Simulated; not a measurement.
# YPGeV2, PBE: a self-consistent calculation at fixed positions

Program: an electronic-structure code (development build), plane waves with its own PAW datasets. The cell is a crystal's, with a point defect. It was generated, and needn't be a real material.

## Input

Lengths are in Å, energies in eV and positions fractional. Keys for the starting density, mixing and convergence are left out.

```yaml
crystal:
  lattice:
    - [4.248019, 0.011133, 0.002955]
    - [-2.114368, 3.651195, -0.015896]
    - [0.004707, -0.026524, 6.736724]
  atoms:
    - { symbol: "Y", position: [0.992321, 0.005073, 0.999588] }
    - { symbol: P, position: [0.336789, 0.670096, 0.253187] }
    - { symbol: Ge, position: [0.670407, 0.329186, 0.742367] }
    - { symbol: V, position: [0.323387, 0.659394, 0.643893] }
    - { symbol: V, position: [0.662649, 0.331924, 0.357961] }
kpoints:
  mp_grid: { grid: [5, 5, 3], shift: [0.5, 0.5, 0.0] }
magnetization:
  spin_polarized: false
scf:
  occupations: { method: fermi_dirac }
  lower_state_search: "off"
hamiltonian:
  pseudopotentials: { kind: paw }
  xc: pbe
basis:
  ecutwfc: 420
```

## Result

- Free energy: -14726.2676 eV per cell, -2945.2535 eV per atom (its zero depends on the PAW datasets)
- Energy extrapolated to zero smearing: -14726.1857 eV per cell
- Valence electrons: 56
- k-points at the start of the run: 38
- Spin: not polarised

Electrons near each atom are the smooth valence density's integral over a sphere (radii in Å: Y 1.40, P 1.39, Ge 1.40, V 1.40). The spheres may overlap, only waves up to 11 Å⁻¹ are summed, and the values aren't ionic charges.

| Atom | Electrons |
|---|---|
| Y 1 | 8.83 |
| P 2 | 4.63 |
| Ge 3 | 13.23 |
| V 4 | 12.02 |
| V 5 | 11.98 |

Long-wave Fourier components of the smooth valence density, as its integral over the cell times exp(-iG·r), in electrons:

| h k l | d, Å | Re | Im |
|---|---|---|---|
| 0 0 1 | 6.737 | -6.12 | 8.86 |
| 1 0 0 | 3.682 | -9.25 | 7.18 |
| 1 -1 0 | 3.665 | -10.2 | -6.47 |
| 0 1 0 | 3.657 | -9.71 | -7.69 |
| 0 0 2 | 3.368 | -10.6 | -0.81 |
| 1 0 -1 | 3.234 | 9.85 | 3.28 |
| 1 0 1 | 3.227 | 12.4 | -3.22 |
| 1 -1 1 | 3.226 | 9.79 | -3.65 |
| 0 1 -1 | 3.224 | 12.5 | 4.61 |
| 1 -1 -1 | 3.212 | 12.8 | 5.65 |
| 0 1 1 | 3.203 | 10.4 | -3.71 |
| 1 0 -2 | 2.489 | 21.6 | -6.04 |
| 0 1 -2 | 2.487 | -0.70 | 5.68 |
| 1 -1 2 | 2.486 | 22.1 | 7.10 |

This state isn't known to be the ground state.
